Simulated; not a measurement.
# F6CrCs, r2SCAN: a self-consistent calculation at fixed positions

Program: an electronic-structure code (development build), plane waves with its own PAW datasets. The cell is a known structure type with other elements put in, then strained and with its atoms displaced. It was generated, and needn't be a real material.

## Input

Lengths are in Å, energies in eV and positions fractional. Keys for the starting density, mixing and convergence are left out.

```yaml
crystal:
  lattice:
    - [4.048414, 2.51697, 2.697468]
    - [-4.06177, 2.321538, 2.880077]
    - [-0.175926, -4.606069, 2.594581]
  atoms:
    - { symbol: F, position: [0.191678, 0.923439, 0.292025] }
    - { symbol: F, position: [0.285062, 0.188014, 0.920646] }
    - { symbol: F, position: [0.927434, 0.290717, 0.193116] }
    - { symbol: F, position: [0.812334, 0.073166, 0.712483] }
    - { symbol: F, position: [0.709103, 0.807274, 0.072794] }
    - { symbol: F, position: [0.08165, 0.709626, 0.812839] }
    - { symbol: Cr, position: [0.006733, 0.997556, 0.002338] }
    - { symbol: Cs, position: [0.492942, 0.502254, 0.496686] }
kpoints:
  mp_grid: { grid: [4, 4, 4], shift: [0.0, 0.0, 0.0] }
magnetization:
  spin_polarized: false
scf:
  occupations: { method: fermi_dirac }
  lower_state_search: "off"
hamiltonian:
  pseudopotentials: { kind: paw }
  xc: r2scan
basis:
  ecutwfc: 500
```

## Result

- Free energy: -13929.9046 eV per cell, -1741.2381 eV per atom (its zero depends on the PAW datasets)
- Energy extrapolated to zero smearing: -13929.7767 eV per cell
- Valence electrons: 65
- k-points at the start of the run: 36
- Spin: not polarised

Electrons near each atom are the smooth valence density's integral over a sphere (radii in Å: F 0.96, Cr 1.40, Cs 1.40). The spheres may overlap, only waves up to 11 Å⁻¹ are summed, and the values aren't ionic charges.

| Atom | Electrons |
|---|---|
| F 1 | 6.68 |
| F 2 | 6.64 |
| F 3 | 6.62 |
| F 4 | 6.66 |
| F 5 | 6.63 |
| F 6 | 6.63 |
| Cr 7 | 14.48 |
| Cs 8 | 6.67 |

Long-wave Fourier components of the smooth valence density, as its integral over the cell times exp(-iG·r), in electrons:

| h k l | d, Å | Re | Im |
|---|---|---|---|
| 0 1 0 | 5.439 | 18.7 | 0.46 |
| 1 0 0 | 5.351 | 18.9 | -1.17 |
| 0 0 1 | 5.171 | 18.8 | -0.10 |
| 1 0 -1 | 4.138 | 15.9 | -0.12 |
| 1 -1 0 | 4.048 | 15.9 | -0.01 |
| 0 1 -1 | 3.962 | 15.6 | 0.13 |
| 1 1 0 | 3.617 | 13.8 | -0.64 |
| 0 1 1 | 3.564 | 13.6 | 0.59 |
| 1 0 1 | 3.405 | 13.5 | -0.30 |
| 1 -1 -1 | 3.297 | 11.7 | -0.64 |
| 1 1 -1 | 3.290 | 11.6 | -0.36 |
| 1 -1 1 | 3.088 | 11.4 | -0.49 |
| 0 2 0 | 2.719 | 0.32 | 0.12 |
| 1 1 1 | 2.719 | -19.3 | -0.38 |

This state isn't known to be the ground state.
